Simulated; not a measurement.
# Pd3, a composed functional: a self-consistent calculation at fixed positions

Program: an electronic-structure code (development build), plane waves with its own PAW datasets. The cell is a crystal's, with a point defect. It was generated, and needn't be a real material.

## Input

Lengths are in Å, energies in eV and positions fractional. Keys for the starting density, mixing and convergence are left out.

```yaml
crystal:
  lattice:
    - [-1.939109, 3.89308, 1.952191]
    - [1.922869, -1.921379, 3.83782]
    - [1.931401, 1.940131, 0.00511]
  atoms:
    - { symbol: Pd, position: [0.003475, 0.392434, 0.45749] }
    - { symbol: Pd, position: [0.512828, 0.74317, 0.78345] }
    - { symbol: Pd, position: [0.558199, 0.24885, 0.249232] }
kpoints:
  mp_grid: { grid: [4, 4, 7], shift: [0.0, 0.0, 0.5] }
magnetization:
  spin_polarized: false
scf:
  occupations: { method: gaussian, width: 0.0358 }
  lower_state_search: "off"
hamiltonian:
  pseudopotentials: { kind: paw }
  xc: { exchange: r2scan, correlation: pbesol }
basis:
  ecutwfc: 500
```

## Result

- Free energy: -20980.2736 eV per cell, -6993.4245 eV per atom (its zero depends on the PAW datasets)
- Energy extrapolated to zero smearing: -20980.2716 eV per cell
- Valence electrons: 54
- k-points at the start of the run: 58
- Spin: not polarised

Electrons near each atom are the smooth valence density's integral over a sphere (radii in Å: Pd 1.40). The spheres may overlap, only waves up to 11 Å⁻¹ are summed, and the values aren't ionic charges.

| Atom | Electrons |
|---|---|
| Pd 1 | 17.32 |
| Pd 2 | 17.19 |
| Pd 3 | 17.46 |

Long-wave Fourier components of the smooth valence density, as its integral over the cell times exp(-iG·r), in electrons:

| h k l | d, Å | Re | Im |
|---|---|---|---|
| 0 1 0 | 4.632 | -12.1 | -9.23 |
| 1 0 0 | 4.490 | -13.6 | 6.09 |
| 1 -1 0 | 3.546 | -13.1 | 9.17 |
| 1 1 0 | 2.976 | -5.48 | -7.80 |
| 1 0 1 | 2.623 | -9.37 | -2.78 |
| 0 0 1 | 2.614 | -7.74 | -2.93 |
| 1 -1 1 | 2.332 | -8.82 | 2.47 |
| 0 1 1 | 2.329 | -12.7 | 8.80 |
| 0 2 0 | 2.316 | -16.1 | 7.91 |
| 2 0 0 | 2.245 | 23.8 | -7.60 |
| 1 1 1 | 2.236 | 21.8 | 1.80 |
| 0 1 -1 | 2.228 | 24.9 | 5.63 |
| 1 -2 0 | 2.221 | 18.1 | -13.0 |
| 2 -1 0 | 2.174 | -2.33 | 3.44 |

This state isn't known to be the ground state.
